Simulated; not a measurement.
# CrNaS2, r2SCAN: a self-consistent calculation at fixed positions

Program: an electronic-structure code (development build), plane waves with its own PAW datasets. The cell is strained, with displaced atoms. It was generated, and needn't be a real material.

## Input

Lengths are in Å, energies in eV and positions fractional. Keys for the starting density, mixing and convergence are left out.

```yaml
crystal:
  lattice:
    - [0.01865, -1.758292, 3.008907]
    - [0.895303, -3.334071, -0.024617]
    - [6.622058, -0.039518, 0.018486]
  atoms:
    - { symbol: Cr, position: [0.002771, 0.984794, 0.002639] }
    - { symbol: Na, position: [0.489964, 0.020088, 0.490621] }
    - { symbol: S, position: [0.264455, 0.468873, 0.787536] }
    - { symbol: S, position: [0.722305, 0.52538, 0.201763] }
kpoints:
  mp_grid: { grid: [6, 6, 3], shift: [0.0, 0.0, 0.0] }
magnetization:
  spin_polarized: false
scf:
  occupations: { method: gaussian, width: 0.0354 }
  lower_state_search: "off"
hamiltonian:
  pseudopotentials: { kind: paw }
  xc: r2scan
basis:
  ecutwfc: 500
```

## Result

- Free energy: -6685.7584 eV per cell, -1671.4396 eV per atom (its zero depends on the PAW datasets)
- Energy extrapolated to zero smearing: -6685.7558 eV per cell
- Valence electrons: 35
- k-points at the start of the run: 56
- Spin: not polarised

Electrons near each atom are the smooth valence density's integral over a sphere (radii in Å: Cr 1.40, Na 1.40, S 1.32). The spheres may overlap, only waves up to 11 Å⁻¹ are summed, and the values aren't ionic charges.

| Atom | Electrons |
|---|---|
| Cr 1 | 13.45 |
| Na 2 | 8.40 |
| S 3 | 5.46 |
| S 4 | 5.52 |

Long-wave Fourier components of the smooth valence density, as the integral over the cell of the density times exp(-iG·r), in electrons:

| h k l | d, Å | Re | Im |
|---|---|---|---|
| 0 0 1 | 6.324 | 7.06 | -0.59 |
| 0 0 2 | 3.162 | 11.3 | 0.14 |
| 1 0 0 | 3.023 | 2.02 | -0.61 |
| 0 1 1 | 2.982 | 2.18 | 1.17 |
| 1 1 0 | 2.944 | 2.41 | 1.13 |
| 1 0 -1 | 2.888 | 10.7 | -0.02 |
| 0 1 0 | 2.888 | 10.7 | -0.04 |
| 1 1 1 | 2.858 | 10.8 | 0.08 |
| 1 0 1 | 2.591 | 18.2 | 0.74 |
| 0 1 2 | 2.540 | 17.9 | 0.76 |
| 1 1 -1 | 2.513 | 17.7 | 0.12 |
| 0 1 -1 | 2.374 | 0.56 | 2.00 |
| 1 1 2 | 2.361 | 0.39 | -0.16 |
| 1 0 -2 | 2.354 | 0.63 | 0.47 |

This state isn't known to be the ground state. Spin polarisation was switched off, and a magnetic state may lie much lower.
